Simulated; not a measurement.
# Cs4F8O2Te2, PBE: a self-consistent calculation at fixed positions

Program: an electronic-structure code (development build), plane waves with its own PAW datasets. The cell is strained, with displaced atoms. It was generated, and needn't be a real material.

## Input

Lengths are in Å, energies in eV and positions fractional. Keys for the starting density, mixing and convergence are left out.

```yaml
crystal:
  lattice:
    - [6.502057, -0.000634, -0.275073]
    - [3.251721, -7.232629, -0.379161]
    - [0.294626, -0.236696, -7.28949]
  atoms:
    - { symbol: Cs, position: [0.580586, 0.855418, 0.726364] }
    - { symbol: Cs, position: [0.469612, 0.128423, 0.249543] }
    - { symbol: F, position: [0.118714, 0.195706, 0.944316] }
    - { symbol: F, position: [0.898912, 0.773427, 0.439471] }
    - { symbol: F, position: [0.323297, 0.805707, 0.058481] }
    - { symbol: F, position: [0.668424, 0.212624, 0.552975] }
    - { symbol: F, position: [0.896194, 0.786449, 0.047531] }
    - { symbol: F, position: [0.117939, 0.211569, 0.554082] }
    - { symbol: F, position: [0.676235, 0.217839, 0.949939] }
    - { symbol: F, position: [0.325585, 0.803047, 0.445896] }
    - { symbol: Cs, position: [0.264156, 0.478277, 0.750372] }
    - { symbol: Cs, position: [0.741809, 0.47776, 0.26131] }
    - { symbol: O, position: [0.777088, 0.456164, 0.734463] }
    - { symbol: O, position: [0.241121, 0.53865, 0.25948] }
    - { symbol: Te, position: [0.894367, 0.226847, 0.755721] }
    - { symbol: Te, position: [0.089804, 0.786907, 0.26931] }
kpoints:
  mp_grid: { grid: [3, 3, 3], shift: [0.5, 0.0, 0.0] }
magnetization:
  spin_polarized: false
scf:
  occupations: { method: fermi_dirac }
  lower_state_search: "off"
hamiltonian:
  pseudopotentials: { kind: paw }
  xc: pbe
basis:
  ecutwfc: 420
```

## Result

- Free energy: -44251.0008 eV per cell, -2765.6875 eV per atom (its zero depends on the PAW datasets)
- Energy extrapolated to zero smearing: -44251.0008 eV per cell
- Valence electrons: 136
- k-points at the start of the run: 14
- Spin: not polarised

Electrons near each atom are the smooth valence density's integral over a sphere (radii in Å: Cs 1.40, F 0.96, O 0.95, Te 1.40). The spheres may overlap, only waves up to 11 Å⁻¹ are summed, and the values aren't ionic charges.

| Atom | Electrons |
|---|---|
| Cs 1 | 6.71 |
| Cs 2 | 6.72 |
| F 3 | 6.72 |
| F 4 | 6.91 |
| F 5 | 6.70 |
| F 6 | 6.69 |
| F 7 | 6.68 |
| F 8 | 6.75 |
| F 9 | 6.78 |
| F 10 | 6.69 |
| Cs 11 | 6.70 |
| Cs 12 | 6.70 |
| O 13 | 5.92 |
| O 14 | 5.73 |
| Te 15 | 15.31 |
| Te 16 | 15.18 |

Long-wave Fourier components of the smooth valence density, as its integral over the cell times exp(-iG·r), in electrons:

| h k l | d, Å | Re | Im |
|---|---|---|---|
| 0 0 1 | 7.259 | -3.43 | -0.33 |
| 0 1 0 | 7.221 | 3.16 | -2.03 |
| 1 0 0 | 5.925 | 18.1 | 1.67 |
| 1 1 0 | 5.908 | 18.2 | 0.30 |
| 0 1 1 | 5.296 | 37.1 | -3.80 |
| 0 1 -1 | 4.958 | -33.7 | -0.54 |
| 1 1 1 | 4.830 | 24.9 | -2.69 |
| 1 0 1 | 4.703 | -19.5 | 0.75 |
| 1 0 -1 | 4.485 | 19.7 | 0.10 |
| 1 1 -1 | 4.369 | -22.6 | 1.40 |
| 1 -1 0 | 3.873 | -19.6 | -3.58 |
| 1 2 0 | 3.858 | -20.9 | -3.17 |
| 0 0 2 | 3.629 | -9.91 | 2.59 |
| 0 2 0 | 3.610 | -44.6 | 4.42 |

This state isn't known to be the ground state.
